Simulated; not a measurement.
# Tl4O2, r2SCAN: a self-consistent calculation at fixed positions

Program: an electronic-structure code (development build), plane waves with its own PAW datasets. The cell is a slab in vacuum. It was generated, and needn't be a real material.

## Input

Lengths are in Å, energies in eV and positions fractional. Keys for the starting density, mixing and convergence are left out.

```yaml
crystal:
  lattice:
    - [3.450143, 0.0, 0.0]
    - [0.036659, -12.520576, 0.0]
    - [0.0, 0.0, 10.815913]
  atoms:
    - { symbol: Tl, position: [0.457315, 0.90481, 0.117936] }
    - { symbol: Tl, position: [0.999468, 0.160566, 0.160849] }
    - { symbol: Tl, position: [0.500213, 0.392988, 0.200184] }
    - { symbol: Tl, position: [0.961556, 0.626483, 0.096262] }
    - { symbol: O, position: [0.460676, 0.26942, 0.063915] }
    - { symbol: O, position: [0.936111, 0.775854, 0.23764] }
kpoints:
  mp_grid: { grid: [5, 2, 1], shift: [0.0, 0.0, 0.0] }
magnetization:
  spin_polarized: false
scf:
  occupations: { method: cold, width: 0.0436 }
  lower_state_search: "off"
hamiltonian:
  pseudopotentials: { kind: paw }
  xc: r2scan
basis:
  ecutwfc: 500
```

## Result

- Free energy: -46966.3998 eV per cell, -7827.7333 eV per atom (its zero depends on the PAW datasets)
- Energy extrapolated to zero smearing: -46966.3998 eV per cell
- Valence electrons: 64
- k-points at the start of the run: 6
- Spin: not polarised

Electrons near each atom are the smooth valence density's integral over a sphere (radii in Å: Tl 1.40, O 0.95). The spheres may overlap, only waves up to 11 Å⁻¹ are summed, and the values aren't ionic charges.

| Atom | Electrons |
|---|---|
| Tl 1 | 11.13 |
| Tl 2 | 11.22 |
| Tl 3 | 11.28 |
| Tl 4 | 11.16 |
| O 5 | 5.54 |
| O 6 | 5.38 |

Long-wave Fourier components of the smooth valence density, as its integral over the cell times exp(-iG·r), in electrons:

| h k l | d, Å | Re | Im |
|---|---|---|---|
| 0 1 0 | 12.521 | -1.27 | -2.38 |
| 0 0 1 | 10.816 | 35.2 | -45.5 |
| 0 1 1 | 8.185 | -2.10 | -0.14 |
| 0 1 -1 | 8.185 | 2.70 | -1.79 |
| 0 2 0 | 6.260 | -9.55 | 3.29 |
| 0 2 1 | 5.418 | 0.15 | 4.77 |
| 0 2 -1 | 5.418 | -8.98 | -8.41 |
| 0 0 2 | 5.408 | -10.0 | -40.3 |
| 0 1 2 | 4.965 | -1.23 | 0.77 |
| 0 1 -2 | 4.965 | 2.99 | 4.13 |
| 0 3 0 | 4.173 | -1.22 | 6.00 |
| 0 2 2 | 4.092 | 0.60 | -3.07 |
| 0 2 -2 | 4.092 | 2.82 | -10.2 |
| 0 3 1 | 3.894 | -0.23 | 15.8 |

This state isn't known to be the ground state.
